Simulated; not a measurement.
# AuH6Rb2O6, a composed functional: a self-consistent calculation at fixed positions

Program: an electronic-structure code (development build), plane waves with its own PAW datasets. The cell is a known structure type with other elements put in, at an estimated volume. It was generated, and needn't be a real material.

## Input

Lengths are in Å, energies in eV and positions fractional. Keys for the starting density, mixing and convergence are left out.

```yaml
crystal:
  lattice:
    - [3.297997, 1.904095, 4.306909]
    - [-3.297997, 1.904095, 4.306909]
    - [0.0, -3.808201, 4.306909]
  atoms:
    - { symbol: Au, position: [0.0, 0.0, 0.0] }
    - { symbol: H, position: [0.23731, 0.359005, 0.797866] }
    - { symbol: H, position: [0.797866, 0.23731, 0.359005] }
    - { symbol: H, position: [0.359005, 0.797866, 0.23731] }
    - { symbol: H, position: [0.76269, 0.640995, 0.202134] }
    - { symbol: H, position: [0.202134, 0.76269, 0.640995] }
    - { symbol: H, position: [0.640995, 0.202134, 0.76269] }
    - { symbol: Rb, position: [0.28715, 0.28715, 0.28715] }
    - { symbol: Rb, position: [0.71285, 0.71285, 0.71285] }
    - { symbol: O, position: [0.296, 0.1778, 0.7986] }
    - { symbol: O, position: [0.7986, 0.296, 0.1778] }
    - { symbol: O, position: [0.1778, 0.7986, 0.296] }
    - { symbol: O, position: [0.704, 0.8222, 0.2014] }
    - { symbol: O, position: [0.2014, 0.704, 0.8222] }
    - { symbol: O, position: [0.8222, 0.2014, 0.704] }
kpoints:
  mp_grid: { grid: [4, 4, 4], shift: [0.5, 0.5, 0.5] }
magnetization:
  spin_polarized: false
scf:
  occupations: { method: fermi_dirac, width: 0.0942 }
  lower_state_search: "off"
hamiltonian:
  pseudopotentials: { kind: paw }
  xc: { exchange: b88, correlation: lda }
basis:
  ecutwfc: 420
```

## Result

- Free energy: -23484.3330 eV per cell, -1565.6222 eV per atom (its zero depends on the PAW datasets)
- Energy extrapolated to zero smearing: -23484.2741 eV per cell
- Valence electrons: 79
- k-points at the start of the run: 12
- Spin: not polarised

Electrons near each atom are the smooth valence density's integral over a sphere (radii in Å: Au 1.40, H 0.66, Rb 1.40, O 0.95). The spheres may overlap, only waves up to 11 Å⁻¹ are summed, and the values aren't ionic charges.

| Atom | Electrons |
|---|---|
| Au 1 | 18.10 |
| H 2 | 1.04 |
| H 3 | 1.04 |
| H 4 | 1.04 |
| H 5 | 1.04 |
| H 6 | 1.04 |
| H 7 | 1.04 |
| Rb 8 | 7.52 |
| Rb 9 | 7.52 |
| O 10 | 5.83 |
| O 11 | 5.83 |
| O 12 | 5.83 |
| O 13 | 5.83 |
| O 14 | 5.83 |
| O 15 | 5.83 |

Long-wave Fourier components of the smooth valence density, as its integral over the cell times exp(-iG·r), in electrons:

| h k l | d, Å | Re | Im |
|---|---|---|---|
| 0 0 1 | 5.224 | 17.3 | 0.00 |
| 0 1 0 | 5.224 | 17.3 | 0.00 |
| 1 0 0 | 5.224 | 17.3 | 0.00 |
| 1 1 1 | 4.307 | 14.5 | 0.00 |
| 0 1 1 | 4.279 | 13.6 | 0.00 |
| 1 0 1 | 4.279 | 13.6 | 0.00 |
| 1 1 0 | 4.279 | 13.6 | 0.00 |
| 0 1 -1 | 3.298 | 11.1 | 0.00 |
| 1 0 -1 | 3.298 | 11.1 | 0.00 |
| 1 -1 0 | 3.298 | 11.1 | 0.00 |
| 1 1 2 | 2.812 | 6.66 | 0.00 |
| 1 2 1 | 2.812 | 6.66 | 0.00 |
| 2 1 1 | 2.812 | 6.66 | 0.00 |
| 1 1 -1 | 2.789 | 9.62 | 0.00 |

This state isn't known to be the ground state.
